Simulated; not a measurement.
# Ni3Lu, ωPBEh: a self-consistent calculation at fixed positions

Program: an electronic-structure code (development build), plane waves with its own PAW datasets. The cell is a known structure type with other elements put in, at an estimated volume. It was generated, and needn't be a real material.

## Input

Lengths are in Å, energies in eV and positions fractional. Keys for the starting density, mixing and convergence are left out.

```yaml
crystal:
  lattice:
    - [0.0, 3.829656, 0.0]
    - [3.829656, 0.0, 0.0]
    - [1.914828, 1.914828, -3.937242]
  atoms:
    - { symbol: Ni, position: [0.75, 0.25, 0.5], spin: 2.0 }
    - { symbol: Ni, position: [0.25, 0.75, 0.5], spin: 2.0 }
    - { symbol: Lu, position: [0.0, 0.0, 0.0] }
    - { symbol: Ni, position: [0.5, 0.5, 0.0], spin: 2.0 }
kpoints:
  mp_grid: { grid: [5, 5, 5], shift: [0, 0, 0] }
magnetization:
  spin_polarized: true
scf:
  occupations: { method: fermi_dirac }
hamiltonian:
  pseudopotentials: { kind: paw }
  xc: wpbeh
basis:
  ecutwfc: 420
```

## Result

- Free energy: -32238.5622 eV per cell, -8059.6405 eV per atom (its zero depends on the PAW datasets)
- Energy extrapolated to zero smearing: -32238.5428 eV per cell
- Valence electrons: 79
- k-points at the start of the run: 18
- Spin: collinear
- Total spin moment of the cell: about 1.0 μB

Electrons near each atom are the smooth valence density's integral over a sphere (radii in Å: Ni 1.38, Lu 1.40). The spheres may overlap, only waves up to 11 Å⁻¹ are summed, and the values aren't ionic charges. The spin moments are the program's own, from other spheres that don't overlap.

| Atom | Electrons | Spin moment, μB |
|---|---|---|
| Ni 1 | 17.71 | 0.33 |
| Ni 2 | 17.71 | 0.33 |
| Lu 3 | 23.15 | -0.11 |
| Ni 4 | 17.58 | 0.80 |

Long-wave Fourier components of the smooth valence density, as its integral over the cell times exp(-iG·r), in electrons:

| h k l | d, Å | Re | Im |
|---|---|---|---|
| 0 0 1 | 3.937 | 4.31 | 0.00 |
| 0 1 0 | 3.444 | 4.06 | 0.00 |
| 0 1 1 | 3.444 | 4.06 | 0.00 |
| 1 0 0 | 3.444 | 4.04 | 0.00 |
| 1 0 1 | 3.444 | 4.04 | 0.00 |
| 1 1 1 | 2.708 | 3.15 | 0.00 |
| 1 -1 0 | 2.708 | 3.15 | 0.00 |
| 1 1 0 | 2.231 | 48.2 | 0.00 |
| 1 1 2 | 2.231 | 48.2 | 0.00 |
| 1 -1 1 | 2.231 | 48.2 | 0.00 |
| 1 -1 -1 | 2.231 | 48.2 | 0.00 |
| 0 1 2 | 2.165 | 2.41 | 0.00 |
| 0 1 -1 | 2.165 | 2.41 | 0.00 |
| 1 0 2 | 2.165 | 2.35 | 0.00 |

This state isn't known to be the ground state.
